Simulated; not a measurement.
# N4Si2F8, a composed functional: a self-consistent calculation at fixed positions

Program: an electronic-structure code (development build), plane waves with its own PAW datasets. The cell is a known structure type with other elements put in, at an estimated volume. It was generated, and needn't be a real material.

## Input

Lengths are in Å, energies in eV and positions fractional. Keys for the starting density, mixing and convergence are left out.

```yaml
crystal:
  lattice:
    - [0.0, 4.210929, 4.210929]
    - [4.210929, 0.0, 4.210929]
    - [4.210929, 4.210929, 0.0]
  atoms:
    - { symbol: "N", position: [0.625, 0.625, 0.625] }
    - { symbol: "N", position: [0.125, 0.625, 0.625] }
    - { symbol: "N", position: [0.625, 0.625, 0.125] }
    - { symbol: "N", position: [0.625, 0.125, 0.625] }
    - { symbol: Si, position: [0.0, 0.0, 0.0] }
    - { symbol: Si, position: [0.25, 0.25, 0.25] }
    - { symbol: F, position: [0.3687, 0.3687, 0.3687] }
    - { symbol: F, position: [0.3561, 0.8813, 0.8813] }
    - { symbol: F, position: [0.3687, 0.3687, 0.8939] }
    - { symbol: F, position: [0.8813, 0.3561, 0.8813] }
    - { symbol: F, position: [0.8939, 0.3687, 0.3687] }
    - { symbol: F, position: [0.8813, 0.8813, 0.8813] }
    - { symbol: F, position: [0.3687, 0.8939, 0.3687] }
    - { symbol: F, position: [0.8813, 0.8813, 0.3561] }
kpoints:
  mp_grid: { grid: [4, 4, 4], shift: [0.0, 0.0, 0.0] }
magnetization:
  spin_polarized: false
scf:
  occupations: { method: fermi_dirac, width: 0.0989 }
  lower_state_search: "off"
hamiltonian:
  pseudopotentials: { kind: paw }
  xc: { exchange: r2scan, correlation: pbesol }
basis:
  ecutwfc: 500
```

## Result

- Free energy: -9283.7147 eV per cell, -663.1225 eV per atom (its zero depends on the PAW datasets)
- Energy extrapolated to zero smearing: -9283.4340 eV per cell
- Valence electrons: 84
- k-points at the start of the run: 8
- Spin: not polarised

Electrons near each atom are the smooth valence density's integral over a sphere (radii in Å: N 1.02, Si 1.40, F 0.96). The spheres may overlap, only waves up to 11 Å⁻¹ are summed, and the values aren't ionic charges.

| Atom | Electrons |
|---|---|
| N 1 | 4.13 |
| N 2 | 4.13 |
| N 3 | 4.13 |
| N 4 | 4.13 |
| Si 5 | 5.36 |
| Si 6 | 5.36 |
| F 7 | 6.73 |
| F 8 | 6.73 |
| F 9 | 6.73 |
| F 10 | 6.73 |
| F 11 | 6.73 |
| F 12 | 6.73 |
| F 13 | 6.73 |
| F 14 | 6.73 |

Long-wave Fourier components of the smooth valence density, as its integral over the cell times exp(-iG·r), in electrons:

| h k l | d, Å | Re | Im |
|---|---|---|---|
| 0 0 1 | 4.862 | -1.82 | 1.82 |
| 0 1 0 | 4.862 | -1.82 | 1.82 |
| 1 0 0 | 4.862 | -1.82 | 1.82 |
| 1 1 1 | 4.862 | -1.82 | -1.82 |
| 0 1 -1 | 2.978 | 1.86 | 0.00 |
| 1 0 -1 | 2.978 | 1.86 | 0.00 |
| 1 1 2 | 2.978 | 1.86 | 0.00 |
| 1 2 1 | 2.978 | 1.86 | 0.00 |
| 1 -1 0 | 2.978 | 1.86 | 0.00 |
| 2 1 1 | 2.978 | 1.86 | 0.00 |
| 0 1 2 | 2.539 | 4.84 | 4.84 |
| 0 2 1 | 2.539 | 4.84 | 4.84 |
| 1 0 2 | 2.539 | 4.84 | 4.84 |
| 1 1 -1 | 2.539 | 4.84 | -4.84 |

This state isn't known to be the ground state.
